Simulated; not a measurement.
# Sr2N, PBE: a self-consistent calculation at fixed positions

Program: an electronic-structure code (development build), plane waves with its own PAW datasets. The cell is strained, with displaced atoms. It was generated, and needn't be a real material.

## Input

Lengths are in Å, energies in eV and positions fractional. Keys for the starting density, mixing and convergence are left out.

```yaml
crystal:
  lattice:
    - [1.749469, 3.274449, 0.073056]
    - [-1.853466, 3.334491, 0.001981]
    - [-1.695444, 1.206699, 6.506044]
  atoms:
    - { symbol: Sr, position: [0.274169, 0.464254, 0.792924] }
    - { symbol: Sr, position: [0.748951, 0.518158, 0.212577] }
    - { symbol: "N", position: [0.993061, 0.999177, 0.005329] }
kpoints:
  mp_grid: { grid: [6, 6, 3], shift: [0.0, 0.5, 0.5] }
magnetization:
  spin_polarized: false
scf:
  occupations: { method: fermi_dirac }
  lower_state_search: "off"
hamiltonian:
  pseudopotentials: { kind: paw }
  xc: pbe
basis:
  ecutwfc: 420
```

## Result

- Free energy: -7473.8794 eV per cell, -2491.2931 eV per atom (its zero depends on the PAW datasets)
- Energy extrapolated to zero smearing: -7473.8601 eV per cell
- Valence electrons: 25
- k-points at the start of the run: 54
- Spin: not polarised

Electrons near each atom are the smooth valence density's integral over a sphere (radii in Å: Sr 1.40, N 1.02). The spheres may overlap, only waves up to 11 Å⁻¹ are summed, and the values aren't ionic charges.

| Atom | Electrons |
|---|---|
| Sr 1 | 8.18 |
| Sr 2 | 8.19 |
| N 3 | 4.75 |

Long-wave Fourier components of the smooth valence density, as its integral over the cell times exp(-iG·r), in electrons:

| h k l | d, Å | Re | Im |
|---|---|---|---|
| 0 0 1 | 6.524 | 8.94 | -0.24 |
| 0 0 2 | 3.262 | -5.01 | 0.05 |
| 1 1 0 | 3.244 | 2.94 | 0.21 |
| 1 1 1 | 3.152 | -6.00 | 0.40 |
| 0 1 1 | 3.152 | 2.96 | -0.14 |
| 1 0 0 | 3.101 | 2.96 | 0.23 |
| 0 1 0 | 3.067 | -5.79 | -0.50 |
| 1 0 -1 | 2.933 | -5.50 | 0.76 |
| 1 1 -1 | 2.708 | 11.0 | 0.27 |
| 1 0 1 | 2.685 | 10.9 | -0.65 |
| 0 1 2 | 2.653 | 10.7 | -0.04 |
| 1 1 2 | 2.554 | -0.06 | 0.10 |
| 0 1 -1 | 2.509 | -0.10 | -0.10 |
| 1 0 -2 | 2.387 | -0.09 | 0.40 |

This state isn't known to be the ground state.
